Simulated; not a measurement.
# NBrH4, PBE: a self-consistent calculation at fixed positions

Program: an electronic-structure code (development build), plane waves with its own PAW datasets. The cell is strained, with displaced atoms. It was generated, and needn't be a real material.

## Input

Lengths are in Å, energies in eV and positions fractional. Keys for the starting density, mixing and convergence are left out.

```yaml
crystal:
  lattice:
    - [3.952998, 0.041731, -0.026965]
    - [0.041731, 3.956867, 0.004263]
    - [-0.026965, 0.004263, 4.023158]
  atoms:
    - { symbol: "N", position: [0.003474, 0.994795, 0.001775] }
    - { symbol: Br, position: [0.509279, 0.495305, 0.505006] }
    - { symbol: H, position: [0.171168, 0.136721, 0.154658] }
    - { symbol: H, position: [0.171716, 0.87381, 0.865267] }
    - { symbol: H, position: [0.855227, 0.842692, 0.154701] }
    - { symbol: H, position: [0.868798, 0.14871, 0.847764] }
kpoints:
  mp_grid: { grid: [5, 5, 5], shift: [0.5, 0.0, 0.0] }
magnetization:
  spin_polarized: false
scf:
  occupations: { method: fermi_dirac, width: 0.0197 }
  lower_state_search: "off"
hamiltonian:
  pseudopotentials: { kind: paw }
  xc: pbe
basis:
  ecutwfc: 420
```

## Result

- Free energy: -3233.6414 eV per cell, -538.9402 eV per atom (its zero depends on the PAW datasets)
- Energy extrapolated to zero smearing: -3233.6414 eV per cell
- Valence electrons: 16
- k-points at the start of the run: 63
- Spin: not polarised

Electrons near each atom are the smooth valence density's integral over a sphere (radii in Å: N 1.02, Br 1.40, H 0.66). The spheres may overlap, only waves up to 11 Å⁻¹ are summed, and the values aren't ionic charges.

| Atom | Electrons |
|---|---|
| N 1 | 5.67 |
| Br 2 | 6.11 |
| H 3 | 0.86 |
| H 4 | 1.01 |
| H 5 | 0.87 |
| H 6 | 0.96 |

Long-wave Fourier components of the smooth valence density, as its integral over the cell times exp(-iG·r), in electrons:

| h k l | d, Å | Re | Im |
|---|---|---|---|
| 0 0 1 | 4.023 | 1.23 | 0.04 |
| 0 1 0 | 3.956 | 1.33 | -0.01 |
| 1 0 0 | 3.952 | 1.20 | 0.00 |
| 1 0 -1 | 2.838 | 6.61 | -0.23 |
| 1 1 0 | 2.826 | 6.55 | -0.24 |
| 0 1 1 | 2.824 | 6.70 | 0.10 |
| 0 1 -1 | 2.817 | 6.52 | 0.31 |
| 1 0 1 | 2.800 | 6.46 | -0.44 |
| 1 -1 0 | 2.767 | 6.42 | -0.53 |
| 1 1 -1 | 2.321 | 1.54 | -0.93 |
| 1 1 1 | 2.304 | 1.77 | 0.83 |
| 1 -1 -1 | 2.292 | 1.78 | 0.67 |
| 1 -1 1 | 2.268 | 1.55 | -0.92 |
| 0 0 2 | 2.011 | 2.62 | -0.05 |

This state isn't known to be the ground state.
